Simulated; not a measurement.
# RuNaO2, a composed functional: a self-consistent calculation at fixed positions

Program: an electronic-structure code (development build), plane waves with its own PAW datasets. The cell is strained, with displaced atoms. It was generated, and needn't be a real material.

## Input

Lengths are in Å, energies in eV and positions fractional. Keys for the starting density, mixing and convergence are left out.

```yaml
crystal:
  lattice:
    - [1.546575, 2.698206, 0.014909]
    - [-1.559337, 2.705575, -0.003906]
    - [0.038523, -1.789687, 5.653837]
  atoms:
    - { symbol: Ru, position: [0.529907, 0.533368, 0.504518], spin: 2.0 }
    - { symbol: Na, position: [0.916472, 0.072132, 0.043464] }
    - { symbol: O, position: [0.242014, 0.248796, 0.751799] }
    - { symbol: O, position: [0.726037, 0.810852, 0.276818] }
kpoints:
  mp_grid: { grid: [4, 4, 2], shift: [0, 0, 0] }
magnetization:
  spin_polarized: true
scf:
  occupations: { method: fermi_dirac, width: 0.0583 }
hamiltonian:
  pseudopotentials: { kind: paw }
  xc:
    exchange: pbe
    correlation: pbe
    exx: { coeff: 0.115, omega: 0.213 }
basis:
  ecutwfc: 420
```

## Result

The hybrid ran on the mesh above. Its free energy and density were then corrected to a 7×7×3 mesh, by adding the change that a PBE run showed between the two meshes.

- Free energy: -8498.9161 eV per cell, -2124.7290 eV per atom (its zero depends on the PAW datasets)
- Valence electrons: 37
- k-points at the start of the run: 20
- Spin: collinear
- Total spin moment of the cell: about 1.1 μB

Electrons near each atom are the smooth valence density's integral over a sphere (radii in Å: Ru 1.40, Na 1.40, O 0.95). The spheres may overlap, only waves up to 11 Å⁻¹ are summed, and the values aren't ionic charges. The spin moments are the program's own, from other spheres that don't overlap.

| Atom | Electrons | Spin moment, μB |
|---|---|---|
| Ru 1 | 14.83 | 0.77 |
| Na 2 | 8.62 | 0.00 |
| O 3 | 5.55 | 0.03 |
| O 4 | 5.63 | 0.04 |

Long-wave Fourier components of the smooth valence density, as the integral over the cell of the density times exp(-iG·r), in electrons:

| h k l | d, Å | Re | Im |
|---|---|---|---|
| 0 0 1 | 5.657 | -6.66 | -1.68 |
| 0 0 2 | 2.829 | 6.21 | -2.36 |
| 1 1 -1 | 2.667 | -2.49 | 5.18 |
| 0 1 0 | 2.661 | -1.05 | -1.30 |
| 1 0 0 | 2.659 | -3.25 | 4.73 |
| 0 1 -1 | 2.578 | 6.36 | -1.83 |
| 1 1 0 | 2.578 | 5.94 | -2.06 |
| 1 0 -1 | 2.553 | 4.65 | 1.67 |
| 1 0 1 | 2.283 | 19.6 | 0.02 |
| 1 1 -2 | 2.275 | 18.3 | 1.64 |
| 0 1 1 | 2.268 | 17.6 | -7.33 |
| 0 1 -2 | 2.121 | -1.11 | 1.48 |
| 1 1 1 | 2.118 | 1.00 | 1.32 |
| 1 0 -2 | 2.094 | -2.36 | 6.02 |

This state isn't known to be the ground state. The atoms' spin moments are those before the correction to the finer mesh.
